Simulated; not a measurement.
# Fe4As, a composed functional: a self-consistent calculation at fixed positions

Program: an electronic-structure code (development build), plane waves with its own PAW datasets. The cell is a crystal's, with a point defect. It was generated, and needn't be a real material.

## Input

Lengths are in Å, energies in eV and positions fractional. Keys for the starting density, mixing and convergence are left out.

```yaml
crystal:
  lattice:
    - [3.563798, 0.065333, 0.029974]
    - [0.065333, 3.550515, -0.024076]
    - [0.049362, -0.039649, 6.271241]
  atoms:
    - { symbol: Fe, position: [0.005403, 0.996788, 0.996684], spin: 4.0 }
    - { symbol: Fe, position: [0.507483, 0.508456, 0.995541], spin: 4.0 }
    - { symbol: Fe, position: [0.001183, 0.494102, 0.32984], spin: 4.0 }
    - { symbol: Fe, position: [0.497155, 0.992218, 0.66446], spin: 4.0 }
    - { symbol: As, position: [0.494009, 0.004267, 0.257511] }
kpoints:
  mp_grid: { grid: [3, 3, 2], shift: [0, 0, 0] }
magnetization:
  spin_polarized: true
scf:
  occupations: { method: fermi_dirac }
hamiltonian:
  pseudopotentials: { kind: paw }
  xc:
    exchange: hjs_pbesol
    correlation: pbesol
    exx: { coeff: 0.287, omega: 0.189 }
basis:
  ecutwfc: 420
```

## Result

The hybrid ran on the mesh above. Its free energy and density were then corrected to a 5×5×3 mesh, by adding the change that a PBEsol run showed between the two meshes.

- Free energy: -22657.6052 eV per cell, -4531.5210 eV per atom (its zero depends on the PAW datasets)
- Valence electrons: 79
- k-points at the start of the run: 10
- Spin: collinear
- Total spin moment of the cell: about 11.8 μB

Electrons near each atom are the smooth valence density's integral over a sphere (radii in Å: Fe 1.40, As 1.40). The spheres may overlap, only waves up to 11 Å⁻¹ are summed, and the values aren't ionic charges. The spin moments are the program's own, from other spheres that don't overlap.

| Atom | Electrons | Spin moment, μB |
|---|---|---|
| Fe 1 | 15.76 | 3.08 |
| Fe 2 | 15.76 | 3.07 |
| Fe 3 | 15.40 | 3.12 |
| Fe 4 | 15.07 | 3.30 |
| As 5 | 14.62 | -0.07 |

Long-wave Fourier components of the smooth valence density, as its integral over the cell times exp(-iG·r), in electrons:

| h k l | d, Å | Re | Im |
|---|---|---|---|
| 0 0 1 | 6.270 | 14.2 | -12.9 |
| 1 0 0 | 3.562 | -11.0 | -0.59 |
| 0 1 0 | 3.549 | 11.0 | 0.76 |
| 0 0 2 | 3.135 | 1.18 | 1.71 |
| 1 0 1 | 3.119 | 0.59 | -9.62 |
| 0 1 -1 | 3.106 | 0.33 | -8.93 |
| 1 0 -1 | 3.075 | 1.15 | 10.2 |
| 0 1 1 | 3.070 | -2.00 | 10.5 |
| 1 1 0 | 2.562 | -9.17 | -2.28 |
| 1 -1 0 | 2.469 | -8.83 | -0.25 |
| 1 1 1 | 2.373 | 29.7 | 8.37 |
| 1 0 2 | 2.373 | 7.59 | 16.3 |
| 1 1 -1 | 2.369 | 29.1 | -9.65 |
| 0 1 -2 | 2.365 | -8.30 | 16.8 |

This state isn't known to be the ground state.
